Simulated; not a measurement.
# Sm3NIn, PBE +U: a self-consistent calculation at fixed positions

Program: an electronic-structure code (development build), plane waves with its own PAW datasets. The cell is strained, with displaced atoms. It was generated, and needn't be a real material.

## Input

Lengths are in Å, energies in eV and positions fractional. Keys for the starting density, mixing and convergence are left out.

```yaml
crystal:
  lattice:
    - [4.834453, -0.040108, -0.016035]
    - [-0.040108, 4.836023, -0.023487]
    - [-0.016035, -0.023487, 4.849004]
  atoms:
    - { symbol: Sm, position: [0.506573, 0.506418, 0.012569], spin: 5.0 }
    - { symbol: Sm, position: [0.001691, 0.487661, 0.482818], spin: 5.0 }
    - { symbol: Sm, position: [0.507124, 0.980393, 0.501154], spin: 5.0 }
    - { symbol: "N", position: [0.525345, 0.523731, 0.532088] }
    - { symbol: In, position: [0.986936, 0.006301, 0.975661] }
kpoints:
  mp_grid: { grid: [4, 4, 4], shift: [0.0, 0.5, 0.5] }
magnetization:
  spin_polarized: true
scf:
  occupations: { method: fermi_dirac }
hamiltonian:
  pseudopotentials: { kind: paw }
  xc: pbe
  hubbard:
    projectors: all-electron-ortho-atomic
    sites: [{ species: Sm, l: f, u: 4.89, j: 0.66 }]
basis:
  ecutwfc: 420
```

## Result

- Free energy: -30716.5672 eV per cell, -6143.3134 eV per atom (its zero depends on the PAW datasets)
- Energy extrapolated to zero smearing: -30716.4694 eV per cell
- Valence electrons: 66
- k-points at the start of the run: 32
- Spin: collinear
- Total spin moment of the cell: about 16.5 μB

Electrons near each atom are the smooth valence density's integral over a sphere (radii in Å: Sm 1.40, N 1.02, In 1.40). The spheres may overlap, only waves up to 11 Å⁻¹ are summed, and the values aren't ionic charges. The spin moments are the program's own, from other spheres that don't overlap.

| Atom | Electrons | Spin moment, μB |
|---|---|---|
| Sm 1 | 13.83 | 5.19 |
| Sm 2 | 13.84 | 5.23 |
| Sm 3 | 13.85 | 5.08 |
| N 4 | 4.93 | -0.18 |
| In 5 | 11.59 | -0.05 |

Long-wave Fourier components of the smooth valence density, as the integral over the cell of the density times exp(-iG·r), in electrons:

| h k l | d, Å | Re | Im |
|---|---|---|---|
| 0 0 1 | 4.849 | -6.21 | 0.30 |
| 0 1 0 | 4.835 | -6.23 | 1.31 |
| 1 0 0 | 4.834 | -6.15 | 2.50 |
| 1 -1 0 | 3.447 | 2.68 | 3.49 |
| 0 1 -1 | 3.441 | 2.52 | -3.38 |
| 1 0 -1 | 3.435 | 2.59 | -0.02 |
| 1 0 1 | 3.412 | 2.18 | 0.31 |
| 0 1 1 | 3.407 | 2.29 | 1.43 |
| 1 1 0 | 3.390 | 2.40 | -3.02 |
| 1 -1 1 | 2.812 | 27.8 | 0.72 |
| 1 -1 -1 | 2.807 | 27.8 | -3.10 |
| 1 1 -1 | 2.794 | 27.9 | -0.07 |
| 1 1 1 | 2.764 | 27.6 | 3.65 |
| 0 0 2 | 2.424 | 28.6 | 0.99 |

This state isn't known to be the ground state. An open f shell has many self-consistent states, and a run often ends in a higher one.
